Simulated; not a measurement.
# Ni2O8Cr4, PBE +U: a self-consistent calculation at fixed positions

Program: an electronic-structure code (development build), plane waves with its own PAW datasets. The cell matches entry 1536758 of the Crystallography Open Database, at 0.994 times its volume per atom.

## Input

Lengths are in Å, energies in eV and positions fractional. Keys for the starting density, mixing and convergence are left out.

```yaml
crystal:
  lattice:
    - [-2.8745154, 2.8745154, 4.24190641]
    - [2.8745154, -2.8745154, 4.24190641]
    - [2.8745154, 2.8745154, -4.24190641]
  atoms:
    - { symbol: Ni, position: [0.0, 0.0, 0.0], spin: 2.0 }
    - { symbol: Ni, position: [0.75, 0.25, 0.5], spin: 2.0 }
    - { symbol: O, position: [0.631, 0.392, 0.239] }
    - { symbol: O, position: [0.142, 0.403, 0.261] }
    - { symbol: O, position: [0.153, 0.392, 0.761] }
    - { symbol: O, position: [0.142, 0.881, 0.739] }
    - { symbol: O, position: [0.119, 0.858, 0.261] }
    - { symbol: O, position: [0.608, 0.369, 0.761] }
    - { symbol: O, position: [0.597, 0.858, 0.739] }
    - { symbol: O, position: [0.608, 0.847, 0.239] }
    - { symbol: Cr, position: [0.875, 0.625, 0.25], spin: 3.0 }
    - { symbol: Cr, position: [0.375, 0.625, 0.25], spin: -3.0 }
    - { symbol: Cr, position: [0.375, 0.625, 0.75], spin: -3.0 }
    - { symbol: Cr, position: [0.375, 0.125, 0.75], spin: -3.0 }
kpoints:
  mp_grid: { grid: [4, 4, 5], shift: [0.0, 0.0, 0.5] }
magnetization:
  spin_polarized: true
scf:
  occupations: { method: gaussian, width: 0.1508 }
hamiltonian:
  pseudopotentials: { kind: paw }
  xc: pbe
  hubbard:
    projectors: all-electron-ortho-atomic
    sites:
      - { species: Cr, l: d, u_eff: 2.1 }
      - { species: Ni, l: d, u_eff: 2.37 }
      - { species: O, l: p, u_eff: 2.21 }
basis:
  ecutwfc: 420
```

## Result

- Free energy: -29719.0785 eV per cell, -2122.7913 eV per atom (its zero depends on the PAW datasets)
- Energy extrapolated to zero smearing: -29719.0785 eV per cell
- Valence electrons: 140
- k-points at the start of the run: 42 (the crystal's symmetry wasn't imposed)
- Spin: collinear
- Total spin moment of the cell: about -2.0 μB

Electrons near each atom are the smooth valence density's integral over a sphere (radii in Å: Ni 1.38, O 0.95, Cr 1.40). The spheres may overlap, only waves up to 11 Å⁻¹ are summed, and the values aren't ionic charges. The spin moments are the program's own, from other spheres that don't overlap.

| Atom | Electrons | Spin moment, μB |
|---|---|---|
| Ni 1 | 17.90 | 1.56 |
| Ni 2 | 17.90 | 1.56 |
| O 3 | 5.82 | 0.06 |
| O 4 | 5.81 | 0.06 |
| O 5 | 5.82 | 0.06 |
| O 6 | 5.82 | 0.04 |
| O 7 | 5.82 | 0.06 |
| O 8 | 5.82 | 0.06 |
| O 9 | 5.82 | 0.06 |
| O 10 | 5.82 | 0.04 |
| Cr 11 | 14.12 | 2.40 |
| Cr 12 | 14.11 | -2.41 |
| Cr 13 | 14.12 | -2.41 |
| Cr 14 | 14.11 | -2.41 |

Long-wave Fourier components of the smooth valence density, as its integral over the cell times exp(-iG·r), in electrons:

| h k l | d, Å | Re | Im |
|---|---|---|---|
| 0 1 0 | 4.759 | -3.29 | 3.26 |
| 0 1 -1 | 4.759 | -3.26 | -3.26 |
| 1 0 0 | 4.759 | -3.27 | -3.27 |
| 1 0 -1 | 4.759 | -3.26 | 3.29 |
| 0 2 -1 | 2.935 | 27.1 | -0.04 |
| 1 1 0 | 2.935 | 27.1 | -0.05 |
| 1 1 -2 | 2.935 | 27.1 | 0.05 |
| 2 0 -1 | 2.935 | 27.1 | 0.04 |
| 1 -1 1 | 2.874 | 26.5 | 0.00 |
| 1 -1 -1 | 2.874 | 26.4 | 0.08 |
| 1 2 -2 | 2.538 | 21.2 | -21.2 |
| 1 2 -1 | 2.538 | 21.3 | 21.2 |
| 2 1 -2 | 2.538 | 21.2 | 21.3 |
| 2 1 -1 | 2.538 | 21.2 | -21.2 |

This state isn't known to be the ground state.
